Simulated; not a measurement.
# TbP, PBE: a self-consistent calculation at fixed positions

Program: an electronic-structure code (development build), plane waves with its own PAW datasets. The cell is a known structure type with other elements put in, then strained and with its atoms displaced. It was generated, and needn't be a real material.

## Input

Lengths are in Å, energies in eV and positions fractional. Keys for the starting density, mixing and convergence are left out.

```yaml
crystal:
  lattice:
    - [-0.071868, 2.843193, 2.863692]
    - [2.701173, 0.036892, 2.754932]
    - [2.786728, 2.819988, -0.048664]
  atoms:
    - { symbol: Tb, position: [0.982192, 0.984559, 0.924972] }
    - { symbol: P, position: [0.441799, 0.523696, 0.564014] }
kpoints:
  mp_grid: { grid: [5, 6, 6], shift: [0.5, 0.0, 0.0] }
magnetization:
  spin_polarized: false
scf:
  occupations: { method: fermi_dirac }
  lower_state_search: "off"
hamiltonian:
  pseudopotentials: { kind: paw }
  xc: pbe
basis:
  ecutwfc: 420
```

## Result

- Free energy: -10696.1020 eV per cell, -5348.0510 eV per atom (its zero depends on the PAW datasets)
- Energy extrapolated to zero smearing: -10695.7237 eV per cell
- Valence electrons: 24
- k-points at the start of the run: 92
- Spin: not polarised

Electrons near each atom are the smooth valence density's integral over a sphere (radii in Å: Tb 1.40, P 1.39). The spheres may overlap, only waves up to 11 Å⁻¹ are summed, and the values aren't ionic charges.

| Atom | Electrons |
|---|---|
| Tb 1 | 17.09 |
| P 2 | 4.80 |

Long-wave Fourier components of the smooth valence density, as its integral over the cell times exp(-iG·r), in electrons:

| h k l | d, Å | Re | Im |
|---|---|---|---|
| 1 0 0 | 3.321 | 10.3 | 0.56 |
| 0 0 1 | 3.285 | 9.01 | 6.58 |
| 1 1 1 | 3.209 | 7.40 | 8.14 |
| 0 1 0 | 3.154 | 9.99 | 1.50 |
| 1 1 0 | 2.830 | 12.5 | 2.66 |
| 1 0 1 | 2.813 | 10.8 | 5.98 |
| 0 1 1 | 2.777 | 10.4 | 4.98 |
| 1 0 -1 | 2.040 | 7.58 | -2.52 |
| 2 1 1 | 2.017 | 5.78 | 5.59 |
| 1 1 2 | 1.982 | 3.28 | 6.75 |
| 0 1 -1 | 1.974 | 7.30 | -2.68 |
| 1 -1 0 | 1.970 | 7.67 | 0.24 |
| 1 2 1 | 1.929 | 5.37 | 5.03 |
| 2 1 0 | 1.739 | 5.95 | 1.96 |

This state isn't known to be the ground state.
